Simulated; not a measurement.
# S4Cu2Sc2, a composed functional +U: a self-consistent calculation at fixed positions

Program: an electronic-structure code (development build), plane waves with its own PAW datasets. The cell is strained, with displaced atoms. It was generated, and needn't be a real material.

## Input

Lengths are in Å, energies in eV and positions fractional. Keys for the starting density, mixing and convergence are left out.

```yaml
crystal:
  lattice:
    - [5.628468, 3.382499, 0.103568]
    - [-1.834642, 3.310594, -0.013323]
    - [1.992378, 3.376535, 6.109277]
  atoms:
    - { symbol: S, position: [0.276064, 0.59838, 0.783016] }
    - { symbol: S, position: [0.765445, 0.101096, 0.781863] }
    - { symbol: S, position: [0.222541, 0.883224, 0.24541] }
    - { symbol: S, position: [0.700779, 0.361345, 0.260438] }
    - { symbol: Cu, position: [0.458043, 0.786357, 0.41364] }
    - { symbol: Cu, position: [0.959741, 0.291093, 0.399972] }
    - { symbol: Sc, position: [0.998368, 0.033946, 0.999224] }
    - { symbol: Sc, position: [0.486268, 0.493862, 0.022302] }
kpoints:
  mp_grid: { grid: [3, 5, 3], shift: [0.0, 0.5, 0.0] }
magnetization:
  spin_polarized: false
scf:
  occupations: { method: fermi_dirac, width: 0.0358 }
  lower_state_search: "off"
hamiltonian:
  pseudopotentials: { kind: paw }
  xc:
    exchange: { pbe: { weight: 1.0, kappa: 0.969, mu: 0.2619 } }
    correlation: lyp
  hubbard:
    projectors: all-electron-ortho-atomic
    sites: [{ species: Sc, l: d, u_eff: 7.42 }]
basis:
  ecutwfc: 420
```

## Result

- Free energy: -21243.0539 eV per cell, -2655.3817 eV per atom (its zero depends on the PAW datasets)
- Energy extrapolated to zero smearing: -21243.0539 eV per cell
- Valence electrons: 84
- k-points at the start of the run: 23
- Spin: not polarised

Electrons near each atom are the smooth valence density's integral over a sphere (radii in Å: S 1.32, Cu 1.40, Sc 1.40). The spheres may overlap, only waves up to 11 Å⁻¹ are summed, and the values aren't ionic charges.

| Atom | Electrons |
|---|---|
| S 1 | 5.59 |
| S 2 | 5.53 |
| S 3 | 5.65 |
| S 4 | 5.63 |
| Cu 5 | 18.75 |
| Cu 6 | 18.64 |
| Sc 7 | 9.36 |
| Sc 8 | 9.44 |

Eigenvalues of the Hubbard occupation matrices (for one spin):

- Sc 7 3d: 0.05 0.06 0.07 0.21 0.25
- Sc 8 3d: 0.05 0.06 0.07 0.22 0.26

Long-wave Fourier components of the smooth valence density, as the integral over the cell of the density times exp(-iG·r), in electrons:

| h k l | d, Å | Re | Im |
|---|---|---|---|
| 0 0 1 | 6.062 | -9.40 | -20.7 |
| 1 0 1 | 5.849 | 0.80 | -0.39 |
| 1 0 0 | 5.694 | -0.91 | -0.95 |
| 0 1 0 | 3.619 | -0.30 | -2.06 |
| 0 1 1 | 3.603 | -1.05 | -1.21 |
| 1 0 2 | 3.491 | -2.30 | 1.65 |
| 1 0 -1 | 3.393 | 0.81 | -0.64 |
| 1 1 1 | 3.328 | -11.0 | 23.5 |
| 2 0 1 | 3.280 | -6.01 | -26.6 |
| 1 -1 0 | 3.228 | -7.78 | 28.4 |
| 0 0 2 | 3.031 | 13.1 | 27.7 |
| 1 1 2 | 2.929 | 29.3 | -12.2 |
| 2 0 2 | 2.924 | 17.5 | 27.1 |
| 1 1 0 | 2.906 | 20.2 | -28.0 |

This state isn't known to be the ground state.
